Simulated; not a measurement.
# Ti2S2, PBE +U: a self-consistent calculation at fixed positions

Program: an electronic-structure code (development build), plane waves with its own PAW datasets. The cell is a known structure type with other elements put in, at an estimated volume. It was generated, and needn't be a real material.

## Input

Lengths are in Å, energies in eV and positions fractional. Keys for the starting density, mixing and convergence are left out.

```yaml
crystal:
  lattice:
    - [2.81501992, 2.81501992, 0.0]
    - [-2.81501992, 2.81501992, 0.0]
    - [0.0, 0.0, 5.63003984]
  atoms:
    - { symbol: Ti, position: [0.0, 0.0, 0.0], spin: 2.0 }
    - { symbol: Ti, position: [0.5, 0.5, 0.5], spin: 2.0 }
    - { symbol: S, position: [0.5, 0.0, 0.25] }
    - { symbol: S, position: [0.0, 0.5, 0.75] }
kpoints:
  mp_grid: { grid: [5, 5, 3], shift: [0.0, 0.0, 0.5] }
magnetization:
  spin_polarized: true
scf:
  occupations: { method: fermi_dirac }
hamiltonian:
  pseudopotentials: { kind: paw }
  xc: pbe
  hubbard:
    projectors: all-electron-ortho-atomic
    sites: [{ species: Ti, l: d, u_eff: 6.6 }]
basis:
  ecutwfc: 420
```

## Result

- Free energy: -6800.9101 eV per cell, -1700.2275 eV per atom (its zero depends on the PAW datasets)
- Energy extrapolated to zero smearing: -6800.9101 eV per cell
- Valence electrons: 36
- k-points at the start of the run: 12
- Spin: collinear
- Total spin moment of the cell: about 4.0 μB

Electrons near each atom are the smooth valence density's integral over a sphere (radii in Å: Ti 1.40, S 1.32). The spheres may overlap, only waves up to 11 Å⁻¹ are summed, and the values aren't ionic charges. The spin moments are the program's own, from other spheres that don't overlap.

| Atom | Electrons | Spin moment, μB |
|---|---|---|
| Ti 1 | 10.88 | 1.53 |
| Ti 2 | 10.88 | 1.53 |
| S 3 | 5.64 | -0.02 |
| S 4 | 5.64 | -0.02 |

Long-wave Fourier components of the smooth valence density, as its integral over the cell times exp(-iG·r), in electrons:

| h k l | d, Å | Re | Im |
|---|---|---|---|
| 0 1 1 | 3.251 | 15.4 | -6.36 |
| 0 1 -1 | 3.251 | 15.4 | 6.36 |
| 1 0 1 | 3.251 | 15.4 | 6.36 |
| 1 0 -1 | 3.251 | 15.4 | -6.36 |
| 0 0 2 | 2.815 | 9.28 | 0.00 |
| 1 1 0 | 2.815 | 9.28 | 0.00 |
| 1 -1 0 | 2.815 | 9.28 | 0.00 |
| 0 2 0 | 1.990 | 11.3 | 0.00 |
| 1 1 2 | 1.990 | 11.3 | 0.00 |
| 1 1 -2 | 1.990 | 11.3 | 0.00 |
| 1 -1 2 | 1.990 | 11.3 | 0.00 |
| 1 -1 -2 | 1.990 | 11.3 | 0.00 |
| 2 0 0 | 1.990 | 11.3 | 0.00 |
| 1 2 1 | 1.698 | 7.77 | 0.38 |

This state isn't known to be the ground state.
